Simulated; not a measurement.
# Au4BP, HSE06: a self-consistent calculation at fixed positions

Program: an electronic-structure code (development build), plane waves with its own PAW datasets. The cell is a known structure type with other elements put in, at an estimated volume. It was generated, and needn't be a real material.

## Input

Lengths are in Å, energies in eV and positions fractional. Keys for the starting density, mixing and convergence are left out.

```yaml
crystal:
  lattice:
    - [0.0, 5.127587, 0.0]
    - [5.469426, 0.0, 0.0]
    - [2.734713, 2.563793, -4.414608]
  atoms:
    - { symbol: Au, position: [0.405, 0.315, 0.77] }
    - { symbol: Au, position: [0.825, 0.915, 0.77] }
    - { symbol: Au, position: [0.595, 0.085, 0.23] }
    - { symbol: Au, position: [0.175, 0.685, 0.23] }
    - { symbol: B, position: [0.5, 0.0, 0.0] }
    - { symbol: P, position: [0.0, 0.0, 0.0] }
kpoints:
  mp_grid: { grid: [2, 2, 2], shift: [0, 0, 0] }
magnetization:
  spin_polarized: false
scf:
  occupations: { method: fermi_dirac }
hamiltonian:
  pseudopotentials: { kind: paw }
  xc: hse06
basis:
  ecutwfc: 420
```

## Result

The hybrid ran on the mesh above. Its free energy and density were then corrected to a 4×4×4 mesh, by adding the change that a PBE run showed between the two meshes.

- Free energy: -53512.4538 eV per cell, -8918.7423 eV per atom (its zero depends on the PAW datasets)
- Valence electrons: 84
- k-points at the start of the run: 5
- Spin: not polarised

Electrons near each atom are the smooth valence density's integral over a sphere (radii in Å: Au 1.40, B 1.15, P 1.39). The spheres may overlap, only waves up to 11 Å⁻¹ are summed, and the values aren't ionic charges.

| Atom | Electrons |
|---|---|
| Au 1 | 18.29 |
| Au 2 | 18.29 |
| Au 3 | 18.29 |
| Au 4 | 18.29 |
| B 5 | 4.79 |
| P 6 | 6.49 |

Long-wave Fourier components of the smooth valence density, as its integral over the cell times exp(-iG·r), in electrons:

| h k l | d, Å | Re | Im |
|---|---|---|---|
| 0 1 0 | 4.650 | 19.6 | 0.00 |
| 0 1 1 | 4.650 | 19.6 | 0.00 |
| 1 0 0 | 4.434 | -10.2 | 0.00 |
| 1 0 1 | 4.434 | -10.2 | 0.00 |
| 0 0 1 | 4.415 | 12.8 | 0.00 |
| 1 1 1 | 3.741 | -3.51 | 0.00 |
| 1 -1 0 | 3.741 | -3.51 | 0.00 |
| 1 1 0 | 2.854 | -0.19 | 40.6 |
| 1 -1 -1 | 2.854 | -0.19 | -40.6 |
| 1 1 2 | 2.854 | -0.19 | -40.6 |
| 1 -1 1 | 2.854 | -0.19 | 40.6 |
| 0 2 1 | 2.735 | -31.7 | 0.00 |
| 0 1 2 | 2.592 | -4.98 | 0.00 |
| 0 1 -1 | 2.592 | -4.98 | 0.00 |

This state isn't known to be the ground state.
